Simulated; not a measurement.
# PbPd2Y, r2SCAN: a self-consistent calculation at fixed positions

Program: an electronic-structure code (development build), plane waves with its own PAW datasets. The cell matches entry 1523932 of the Crystallography Open Database, at 1.038 times its volume per atom.

## Input

Lengths are in Å, energies in eV and positions fractional. Keys for the starting density, mixing and convergence are left out.

```yaml
crystal:
  lattice:
    - [0.0, 3.43129388, 3.43129388]
    - [3.43129388, 0.0, 3.43129388]
    - [3.43129388, 3.43129388, 0.0]
  atoms:
    - { symbol: Pb, position: [0.0, 0.0, 0.0] }
    - { symbol: Pd, position: [0.25, 0.25, 0.25] }
    - { symbol: Pd, position: [0.75, 0.75, 0.75] }
    - { symbol: "Y", position: [0.5, 0.5, 0.5] }
kpoints:
  mp_grid: { grid: [5, 5, 5], shift: [0.0, 0.0, 0.0] }
magnetization:
  spin_polarized: false
scf:
  occupations: { method: fermi_dirac }
  lower_state_search: "off"
hamiltonian:
  pseudopotentials: { kind: paw }
  xc: r2scan
basis:
  ecutwfc: 500
```

## Result

- Free energy: -29755.0913 eV per cell, -7438.7728 eV per atom (its zero depends on the PAW datasets)
- Energy extrapolated to zero smearing: -29755.0645 eV per cell
- Valence electrons: 61
- k-points at the start of the run: 10
- Spin: not polarised

Electrons near each atom are the smooth valence density's integral over a sphere (radii in Å: Pb 1.40, Pd 1.40, Y 1.40). The spheres may overlap, only waves up to 11 Å⁻¹ are summed, and the values aren't ionic charges.

| Atom | Electrons |
|---|---|
| Pb 1 | 12.14 |
| Pd 2 | 17.32 |
| Pd 3 | 17.32 |
| Y 4 | 8.86 |

Long-wave Fourier components of the smooth valence density, as its integral over the cell times exp(-iG·r), in electrons:

| h k l | d, Å | Re | Im |
|---|---|---|---|
| 0 0 1 | 3.962 | 2.71 | 0.00 |
| 0 1 0 | 3.962 | 2.71 | 0.00 |
| 1 0 0 | 3.962 | 2.71 | 0.00 |
| 1 1 1 | 3.962 | 2.71 | 0.00 |
| 0 1 1 | 3.431 | -11.2 | 0.00 |
| 1 0 1 | 3.431 | -11.2 | 0.00 |
| 1 1 0 | 3.431 | -11.2 | 0.00 |
| 1 1 2 | 2.426 | 28.8 | 0.00 |
| 1 -1 0 | 2.426 | 28.8 | 0.00 |
| 0 1 -1 | 2.426 | 28.8 | 0.00 |
| 1 0 -1 | 2.426 | 28.8 | 0.00 |
| 1 2 1 | 2.426 | 28.8 | 0.00 |
| 2 1 1 | 2.426 | 28.8 | 0.00 |
| 0 1 2 | 2.069 | 1.49 | 0.00 |

This state isn't known to be the ground state.
